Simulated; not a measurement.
# Na4O16Pt12, r2SCAN: a self-consistent calculation at fixed positions

Program: an electronic-structure code (development build), plane waves with its own PAW datasets. The cell is a slab in vacuum. It was generated, and needn't be a real material.

## Input

Lengths are in Å, energies in eV and positions fractional. Keys for the starting density, mixing and convergence are left out.

```yaml
crystal:
  lattice:
    - [5.659362, 0.0, 0.0]
    - [0.056143, 5.679926, 0.0]
    - [0.0, 0.0, 27.05837056]
  atoms:
    - { symbol: Na, position: [0.996803, 0.021505, 0.38248294] }
    - { symbol: Na, position: [0.988686, 0.992811, 0.58528012] }
    - { symbol: Na, position: [0.495743, 0.504946, 0.48221668] }
    - { symbol: Na, position: [0.486861, 0.54122, 0.68169519] }
    - { symbol: O, position: [0.22842, 0.273979, 0.43483422] }
    - { symbol: O, position: [0.263579, 0.26142, 0.63427962] }
    - { symbol: O, position: [0.226469, 0.760014, 0.31413569] }
    - { symbol: O, position: [0.28116, 0.747962, 0.53548829] }
    - { symbol: O, position: [0.761208, 0.740067, 0.42701022] }
    - { symbol: O, position: [0.74417, 0.78624, 0.6424435] }
    - { symbol: O, position: [0.736643, 0.268038, 0.31887938] }
    - { symbol: O, position: [0.751744, 0.270221, 0.53280452] }
    - { symbol: O, position: [0.763268, 0.767762, 0.32089148] }
    - { symbol: O, position: [0.767218, 0.766569, 0.53020093] }
    - { symbol: O, position: [0.762343, 0.235818, 0.42248503] }
    - { symbol: O, position: [0.74784, 0.280106, 0.63376537] }
    - { symbol: O, position: [0.277439, 0.212998, 0.32391514] }
    - { symbol: O, position: [0.253098, 0.245935, 0.53077477] }
    - { symbol: O, position: [0.27442, 0.728441, 0.43113152] }
    - { symbol: O, position: [0.234174, 0.760204, 0.64283342] }
    - { symbol: Pt, position: [0.252294, 0.006185, 0.47854562] }
    - { symbol: Pt, position: [0.283332, 0.996625, 0.6837242] }
    - { symbol: Pt, position: [0.510247, 0.734393, 0.37998383] }
    - { symbol: Pt, position: [0.496904, 0.780105, 0.58105141] }
    - { symbol: Pt, position: [0.722319, 0.988349, 0.48046354] }
    - { symbol: Pt, position: [0.759555, 0.020368, 0.68586431] }
    - { symbol: Pt, position: [0.485087, 0.245947, 0.37259388] }
    - { symbol: Pt, position: [0.5065, 0.245135, 0.58238962] }
    - { symbol: Pt, position: [0.980434, 0.484678, 0.32880229] }
    - { symbol: Pt, position: [0.033817, 0.466727, 0.53422733] }
    - { symbol: Pt, position: [0.009022, 0.517153, 0.4303745] }
    - { symbol: Pt, position: [0.99144, 0.488699, 0.63999367] }
kpoints:
  mp_grid: { grid: [3, 3, 1], shift: [0.5, 0.0, 0.0] }
magnetization:
  spin_polarized: false
scf:
  occupations: { method: fermi_dirac }
  lower_state_search: "off"
hamiltonian:
  pseudopotentials: { kind: paw }
  xc: r2scan
efield:
  axis: 3
  dipole_correction: true
  amplitude: -0.005
basis:
  ecutwfc: 500
```

## Result

- Free energy: -165460.5294 eV per cell, -5170.6415 eV per atom (its zero depends on the PAW datasets)
- Energy extrapolated to zero smearing: -165460.2221 eV per cell
- Valence electrons: 348
- k-points at the start of the run: 5
- Spin: not polarised

Electrons near each atom are the smooth valence density's integral over a sphere (radii in Å: Na 1.40, O 0.95, Pt 1.40). The spheres may overlap, only waves up to 11 Å⁻¹ are summed, and the values aren't ionic charges.

| Atom | Electrons |
|---|---|
| Na 1 | 8.57 |
| Na 2 | 8.49 |
| Na 3 | 8.59 |
| Na 4 | 8.52 |
| O 5 | 5.86 |
| O 6 | 5.77 |
| O 7 | 5.37 |
| O 8 | 5.90 |
| O 9 | 5.89 |
| O 10 | 5.83 |
| O 11 | 5.59 |
| O 12 | 5.79 |
| O 13 | 5.48 |
| O 14 | 5.77 |
| O 15 | 5.70 |
| O 16 | 5.87 |
| O 17 | 5.63 |
| O 18 | 5.98 |
| O 19 | 5.85 |
| O 20 | 5.86 |
| Pt 21 | 17.39 |
| Pt 22 | 17.43 |
| Pt 23 | 17.22 |
| Pt 24 | 17.56 |
| Pt 25 | 17.37 |
| Pt 26 | 17.35 |
| Pt 27 | 17.41 |
| Pt 28 | 17.57 |
| Pt 29 | 17.05 |
| Pt 30 | 17.58 |
| Pt 31 | 17.71 |
| Pt 32 | 17.40 |

Long-wave Fourier components of the smooth valence density, as its integral over the cell times exp(-iG·r), in electrons:

| h k l | d, Å | Re | Im |
|---|---|---|---|
| 0 0 1 | 27.058 | -257 | 11.7 |
| 0 0 2 | 13.529 | 68.0 | -7.96 |
| 0 0 3 | 9.020 | 60.1 | -6.01 |
| 0 0 4 | 6.765 | -55.5 | 12.4 |
| 0 1 0 | 5.680 | 3.59 | -3.54 |
| 1 0 0 | 5.659 | -5.73 | -1.23 |
| 0 1 1 | 5.559 | -1.08 | 25.9 |
| 0 1 -1 | 5.559 | 0.58 | -20.4 |
| 1 0 1 | 5.539 | 6.66 | -5.67 |
| 1 0 -1 | 5.539 | 4.00 | 10.7 |
| 0 0 5 | 5.412 | -14.5 | -4.22 |
| 0 1 2 | 5.237 | -3.38 | -16.6 |
| 0 1 -2 | 5.237 | -1.65 | 15.5 |
| 1 0 2 | 5.221 | -4.79 | 0.95 |

This state isn't known to be the ground state.
